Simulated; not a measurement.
# GaRb2F6, a composed functional: a self-consistent calculation at fixed positions

Program: an electronic-structure code (development build), plane waves with its own PAW datasets. The cell is a crystal's, with a point defect. It was generated, and needn't be a real material.

## Input

Lengths are in Å, energies in eV and positions fractional. Keys for the starting density, mixing and convergence are left out.

```yaml
crystal:
  lattice:
    - [-0.004225, 4.498128, 4.494188]
    - [4.506522, -0.008795, 4.498757]
    - [4.499866, 4.496042, -0.002138]
  atoms:
    - { symbol: Ga, position: [0.011809, 0.999868, 0.99386] }
    - { symbol: Rb, position: [0.293645, 0.244337, 0.243037] }
    - { symbol: Rb, position: [0.716087, 0.757505, 0.759631] }
    - { symbol: F, position: [0.235696, 0.210471, 0.751535] }
    - { symbol: F, position: [0.744038, 0.797682, 0.231366] }
    - { symbol: F, position: [0.806325, 0.241781, 0.230894] }
    - { symbol: F, position: [0.235164, 0.787044, 0.75298] }
    - { symbol: F, position: [0.224361, 0.773187, 0.19504] }
    - { symbol: F, position: [0.762791, 0.230912, 0.809609] }
kpoints:
  mp_grid: { grid: [4, 4, 4], shift: [0.5, 0.0, 0.0] }
magnetization:
  spin_polarized: false
scf:
  occupations: { method: fermi_dirac, width: 0.0278 }
  lower_state_search: "off"
hamiltonian:
  pseudopotentials: { kind: paw }
  xc:
    exchange: { pbe: { weight: 1.0, kappa: 1.131, mu: 0.2648 } }
    correlation: pbesol
total_charge: -2
basis:
  ecutwfc: 420
```

## Result

- Free energy: -15316.5864 eV per cell, -1701.8429 eV per atom (its zero depends on the PAW datasets)
- Energy extrapolated to zero smearing: -15316.5821 eV per cell
- Valence electrons: 75
- k-points at the start of the run: 32
- Spin: not polarised

Electrons near each atom are the smooth valence density's integral over a sphere (radii in Å: Ga 1.40, Rb 1.40, F 0.96). The spheres may overlap, only waves up to 11 Å⁻¹ are summed, and the values aren't ionic charges.

| Atom | Electrons |
|---|---|
| Ga 1 | 12.67 |
| Rb 2 | 7.50 |
| Rb 3 | 7.49 |
| F 4 | 6.73 |
| F 5 | 6.71 |
| F 6 | 6.70 |
| F 7 | 6.72 |
| F 8 | 6.75 |
| F 9 | 6.73 |

Long-wave Fourier components of the smooth valence density, as its integral over the cell times exp(-iG·r), in electrons:

| h k l | d, Å | Re | Im |
|---|---|---|---|
| 0 1 0 | 5.205 | 18.7 | -0.29 |
| 1 0 0 | 5.199 | 12.6 | -0.93 |
| 0 0 1 | 5.195 | 18.1 | 0.39 |
| 1 1 1 | 5.192 | 20.4 | -0.05 |
| 0 1 1 | 4.505 | 11.1 | 1.08 |
| 1 0 1 | 4.502 | 12.9 | 0.29 |
| 1 1 0 | 4.497 | 11.9 | -3.27 |
| 1 -1 0 | 3.188 | 7.17 | -0.06 |
| 0 1 -1 | 3.184 | 8.70 | -1.09 |
| 1 2 1 | 3.184 | 8.39 | 1.51 |
| 1 0 -1 | 3.182 | 6.67 | 1.28 |
| 1 1 2 | 3.180 | 9.30 | 2.58 |
| 2 1 1 | 3.179 | 6.99 | -7.18 |
| 0 2 1 | 2.719 | 7.84 | 0.88 |

This state isn't known to be the ground state.
